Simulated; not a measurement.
# Cu2F4, PBE: a self-consistent calculation at fixed positions

Program: an electronic-structure code (development build), plane waves with its own PAW datasets. The cell matches entry 1533167 of the Crystallography Open Database, at 0.984 times its volume per atom.

## Input

Lengths are in Å, energies in eV and positions fractional. Keys for the starting density, mixing and convergence are left out.

```yaml
crystal:
  lattice:
    - [3.29142409, 0.0, 0.0]
    - [0.0, 4.54473154, 0.0]
    - [-2.75573462, 0.0, 4.56643564]
  atoms:
    - { symbol: Cu, position: [0.0, 0.0, 0.0] }
    - { symbol: Cu, position: [0.0, 0.5, 0.5] }
    - { symbol: F, position: [0.2558, 0.2968, 0.2951] }
    - { symbol: F, position: [0.7442, 0.7968, 0.2049] }
    - { symbol: F, position: [0.7442, 0.7032, 0.7049] }
    - { symbol: F, position: [0.2558, 0.2032, 0.7951] }
kpoints:
  mp_grid: { grid: [6, 4, 4], shift: [0.5, 0.5, 0.0] }
magnetization:
  spin_polarized: true
scf:
  occupations: { method: fermi_dirac }
hamiltonian:
  pseudopotentials: { kind: paw }
  xc: pbe
basis:
  ecutwfc: 420
```

## Result

- Free energy: -16481.6962 eV per cell, -2746.9494 eV per atom (its zero depends on the PAW datasets)
- Energy extrapolated to zero smearing: -16481.6774 eV per cell
- Valence electrons: 66
- k-points at the start of the run: 48 (the crystal's symmetry wasn't imposed)
- Spin: collinear
- Total spin moment of the cell: about 0.0 μB

Electrons near each atom are the smooth valence density's integral over a sphere (radii in Å: Cu 1.40, F 0.96). The spheres may overlap, only waves up to 11 Å⁻¹ are summed, and the values aren't ionic charges. The spin moments are the program's own, from other spheres that don't overlap.

| Atom | Electrons | Spin moment, μB |
|---|---|---|
| Cu 1 | 18.92 | -0.61 |
| Cu 2 | 18.92 | 0.61 |
| F 3 | 6.72 | 0.00 |
| F 4 | 6.72 | 0.00 |
| F 5 | 6.72 | 0.00 |
| F 6 | 6.72 | 0.00 |

Long-wave Fourier components of the smooth valence density, as its integral over the cell times exp(-iG·r), in electrons:

| h k l | d, Å | Re | Im |
|---|---|---|---|
| 0 1 1 | 3.221 | 31.4 | 0.00 |
| 0 1 -1 | 3.221 | 31.4 | 0.00 |
| 1 0 0 | 2.818 | 27.2 | 0.00 |
| 1 1 -1 | 2.654 | 21.5 | 0.00 |
| 1 -1 -1 | 2.654 | 21.5 | 0.00 |
| 1 0 -2 | 2.523 | 16.6 | 0.00 |
| 1 1 0 | 2.395 | -17.9 | 0.00 |
| 1 -1 0 | 2.395 | 17.9 | 0.00 |
| 0 0 2 | 2.283 | 9.78 | 0.00 |
| 0 2 0 | 2.272 | 9.98 | 0.00 |
| 1 1 -2 | 2.206 | 14.5 | 0.00 |
| 1 -1 -2 | 2.206 | -14.5 | 0.00 |
| 0 1 2 | 2.040 | 8.44 | 0.00 |
| 0 1 -2 | 2.040 | -8.44 | 0.00 |

This state isn't known to be the ground state.
